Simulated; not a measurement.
# La4CuLiO8, PBE: a self-consistent calculation at fixed positions

Program: an electronic-structure code (development build), plane waves with its own PAW datasets. The cell is a slab in vacuum. It was generated, and needn't be a real material.

## Input

Lengths are in Å, energies in eV and positions fractional. Keys for the starting density, mixing and convergence are left out.

```yaml
crystal:
  lattice:
    - [5.245452, 0.0, 0.0]
    - [-0.018394, 6.963724, 0.0]
    - [0.0, 0.0, 15.79226]
  atoms:
    - { symbol: La, position: [0.005246, 0.30579, 0.051205] }
    - { symbol: La, position: [0.954724, 0.827608, 0.129259] }
    - { symbol: La, position: [0.48533, 0.488361, 0.201422] }
    - { symbol: La, position: [0.502796, 0.99978, 0.284634] }
    - { symbol: Cu, position: [0.985657, 0.253108, 0.241546] }
    - { symbol: Li, position: [0.524683, 0.066743, 0.100463] }
    - { symbol: O, position: [0.747275, 0.158711, 0.171276] }
    - { symbol: O, position: [0.228574, 0.019641, 0.015401] }
    - { symbol: O, position: [0.74774, 0.015528, 5.2e-05] }
    - { symbol: O, position: [0.239671, 0.180493, 0.165413] }
    - { symbol: O, position: [0.015285, 0.91749, 0.302948] }
    - { symbol: O, position: [0.007785, 0.527726, 0.180579] }
    - { symbol: O, position: [0.48903, 0.768385, 0.149264] }
    - { symbol: O, position: [0.500779, 0.395571, 0.026985] }
kpoints:
  mp_grid: { grid: [4, 3, 1], shift: [0.0, 0.0, 0.0] }
magnetization:
  spin_polarized: false
scf:
  occupations: { method: fermi_dirac }
  lower_state_search: "off"
hamiltonian:
  pseudopotentials: { kind: paw }
  xc: pbe
basis:
  ecutwfc: 420
```

## Result

- Free energy: -36375.3459 eV per cell, -2598.2390 eV per atom (its zero depends on the PAW datasets)
- Energy extrapolated to zero smearing: -36375.2366 eV per cell
- Valence electrons: 114
- k-points at the start of the run: 7
- Spin: not polarised

Electrons near each atom are the smooth valence density's integral over a sphere (radii in Å: La 1.40, Cu 1.40, Li 1.40, O 0.95). The spheres may overlap, only waves up to 11 Å⁻¹ are summed, and the values aren't ionic charges.

| Atom | Electrons |
|---|---|
| La 1 | 8.24 |
| La 2 | 8.22 |
| La 3 | 8.37 |
| La 4 | 8.14 |
| Cu 5 | 19.24 |
| Li 6 | 4.17 |
| O 7 | 5.75 |
| O 8 | 5.40 |
| O 9 | 5.36 |
| O 10 | 5.69 |
| O 11 | 5.45 |
| O 12 | 5.66 |
| O 13 | 5.66 |
| O 14 | 5.39 |

Long-wave Fourier components of the smooth valence density, as the integral over the cell of the density times exp(-iG·r), in electrons:

| h k l | d, Å | Re | Im |
|---|---|---|---|
| 0 0 1 | 15.792 | 49.4 | -79.3 |
| 0 0 2 | 7.896 | -25.3 | -40.1 |
| 0 1 0 | 6.964 | 15.9 | -25.4 |
| 0 1 1 | 6.372 | -13.6 | -19.1 |
| 0 1 -1 | 6.372 | 20.9 | -3.29 |
| 0 0 3 | 5.264 | -7.88 | 13.1 |
| 1 0 0 | 5.245 | 15.5 | 2.07 |
| 0 1 2 | 5.223 | -4.53 | 13.4 |
| 0 1 -2 | 5.223 | 7.77 | 1.43 |
| 1 0 1 | 4.978 | 3.09 | -13.4 |
| 1 0 -1 | 4.978 | 0.83 | 15.5 |
| 1 0 2 | 4.369 | -11.6 | -3.40 |
| 1 0 -2 | 4.369 | -12.3 | 1.89 |
| 0 1 3 | 4.199 | 27.4 | -2.05 |

This state isn't known to be the ground state.
